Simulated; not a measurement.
# Er2Pt4, PBE +U: a self-consistent calculation at fixed positions

Program: an electronic-structure code (development build), plane waves with its own PAW datasets. The cell is strained, with displaced atoms. It was generated, and needn't be a real material.

## Input

Lengths are in Å, energies in eV and positions fractional. Keys for the starting density, mixing and convergence are left out.

```yaml
crystal:
  lattice:
    - [0.00139, 3.895316, 3.897081]
    - [3.896704, 0.002054, 3.896417]
    - [3.894897, 3.892844, 0.003861]
  atoms:
    - { symbol: Er, position: [0.991208, 0.016042, 0.001972], spin: 3.0 }
    - { symbol: Er, position: [0.276927, 0.253307, 0.222922], spin: 3.0 }
    - { symbol: Pt, position: [0.634649, 0.655732, 0.597983] }
    - { symbol: Pt, position: [0.134928, 0.65632, 0.601188] }
    - { symbol: Pt, position: [0.633822, 0.619353, 0.136957] }
    - { symbol: Pt, position: [0.641186, 0.127219, 0.642795] }
kpoints:
  mp_grid: { grid: [4, 4, 4], shift: [0.5, 0.5, 0.5] }
magnetization:
  spin_polarized: true
scf:
  occupations: { method: methfessel_paxton, width: 0.0311 }
hamiltonian:
  pseudopotentials: { kind: paw }
  xc: pbe
  hubbard:
    projectors: all-electron-ortho-atomic
    sites: [{ species: Er, l: f, u_eff: 5.2 }]
basis:
  ecutwfc: 420
```

## Result

- Free energy: -74271.1907 eV per cell, -12378.5318 eV per atom (its zero depends on the PAW datasets)
- Energy extrapolated to zero smearing: -74271.1907 eV per cell
- Valence electrons: 116
- k-points at the start of the run: 32
- Spin: collinear
- Total spin moment of the cell: about 6.1 μB

Electrons near each atom are the smooth valence density's integral over a sphere (radii in Å: Er 1.40, Pt 1.40). The spheres may overlap, only waves up to 11 Å⁻¹ are summed, and the values aren't ionic charges. The spin moments are the program's own, from other spheres that don't overlap.

| Atom | Electrons | Spin moment, μB |
|---|---|---|
| Er 1 | 19.77 | 2.99 |
| Er 2 | 19.77 | 2.99 |
| Pt 3 | 17.01 | 0.00 |
| Pt 4 | 17.01 | -0.01 |
| Pt 5 | 17.02 | 0.00 |
| Pt 6 | 17.02 | 0.00 |

Long-wave Fourier components of the smooth valence density, as its integral over the cell times exp(-iG·r), in electrons:

| h k l | d, Å | Re | Im |
|---|---|---|---|
| 1 1 1 | 4.500 | -5.36 | 0.28 |
| 1 0 0 | 4.497 | -3.90 | 5.27 |
| 0 1 0 | 4.496 | 0.83 | 3.77 |
| 0 0 1 | 4.494 | -2.06 | -0.57 |
| 0 1 1 | 3.895 | 1.33 | -4.47 |
| 1 1 0 | 3.895 | 1.61 | 2.28 |
| 1 0 1 | 3.893 | -0.82 | 0.92 |
| 1 2 1 | 2.755 | 26.9 | -1.10 |
| 2 1 1 | 2.755 | 26.2 | -4.12 |
| 1 -1 0 | 2.754 | 26.5 | 0.03 |
| 1 1 2 | 2.753 | 26.3 | -1.03 |
| 1 0 -1 | 2.753 | 26.0 | -3.81 |
| 0 1 -1 | 2.752 | 25.4 | -12.8 |
| 2 2 1 | 2.350 | 14.6 | -28.7 |

This state isn't known to be the ground state. An open f shell has many self-consistent states, and a run often ends in a higher one.
